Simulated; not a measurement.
# Rh4Sr2, r2SCAN: a self-consistent calculation at fixed positions

Program: an electronic-structure code (development build), plane waves with its own PAW datasets. The cell is strained, with displaced atoms. It was generated, and needn't be a real material.

## Input

Lengths are in Å, energies in eV and positions fractional. Keys for the starting density, mixing and convergence are left out.

```yaml
crystal:
  lattice:
    - [-0.00836, 3.812898, 3.710546]
    - [3.904734, -0.0809, 3.783086]
    - [3.833552, 3.814257, -0.009718]
  atoms:
    - { symbol: Rh, position: [0.602999, 0.681787, 0.60393] }
    - { symbol: Rh, position: [0.127325, 0.63876, 0.571901] }
    - { symbol: Rh, position: [0.541307, 0.651898, 0.155445] }
    - { symbol: Rh, position: [0.603256, 0.126685, 0.571011] }
    - { symbol: Sr, position: [0.987142, 0.931218, 0.080486] }
    - { symbol: Sr, position: [0.291847, 0.188974, 0.270889] }
kpoints:
  mp_grid: { grid: [4, 4, 4], shift: [0.5, 0.5, 0.0] }
magnetization:
  spin_polarized: false
scf:
  occupations: { method: methfessel_paxton, width: 0.0572 }
  lower_state_search: "off"
hamiltonian:
  pseudopotentials: { kind: paw }
  xc: r2scan
basis:
  ecutwfc: 500
```

## Result

- Free energy: -32769.5354 eV per cell, -5461.5892 eV per atom (its zero depends on the PAW datasets)
- Energy extrapolated to zero smearing: -32769.5352 eV per cell
- Valence electrons: 88
- k-points at the start of the run: 32
- Spin: not polarised

Electrons near each atom are the smooth valence density's integral over a sphere (radii in Å: Rh 1.40, Sr 1.40). The spheres may overlap, only waves up to 11 Å⁻¹ are summed, and the values aren't ionic charges.

| Atom | Electrons |
|---|---|
| Rh 1 | 16.55 |
| Rh 2 | 16.61 |
| Rh 3 | 16.61 |
| Rh 4 | 16.50 |
| Sr 5 | 8.43 |
| Sr 6 | 8.36 |

Long-wave Fourier components of the smooth valence density, as the integral over the cell of the density times exp(-iG·r), in electrons:

| h k l | d, Å | Re | Im |
|---|---|---|---|
| 0 1 0 | 4.503 | -4.14 | 21.0 |
| 0 0 1 | 4.394 | -22.8 | -1.03 |
| 1 0 0 | 4.389 | -20.5 | 4.27 |
| 1 1 1 | 4.379 | -2.17 | -20.1 |
| 0 1 1 | 3.872 | 0.83 | -2.75 |
| 1 0 1 | 3.853 | 1.02 | 0.32 |
| 1 1 0 | 3.751 | 0.63 | 3.10 |
| 1 -1 0 | 2.759 | 3.70 | 4.99 |
| 0 1 -1 | 2.717 | 4.37 | -0.21 |
| 1 2 1 | 2.716 | 9.17 | 4.50 |
| 1 1 2 | 2.704 | 2.87 | 9.57 |
| 1 0 -1 | 2.673 | 9.89 | -3.33 |
| 2 1 1 | 2.659 | 3.93 | 8.27 |
| 0 2 1 | 2.356 | 9.95 | 17.7 |

This state isn't known to be the ground state.
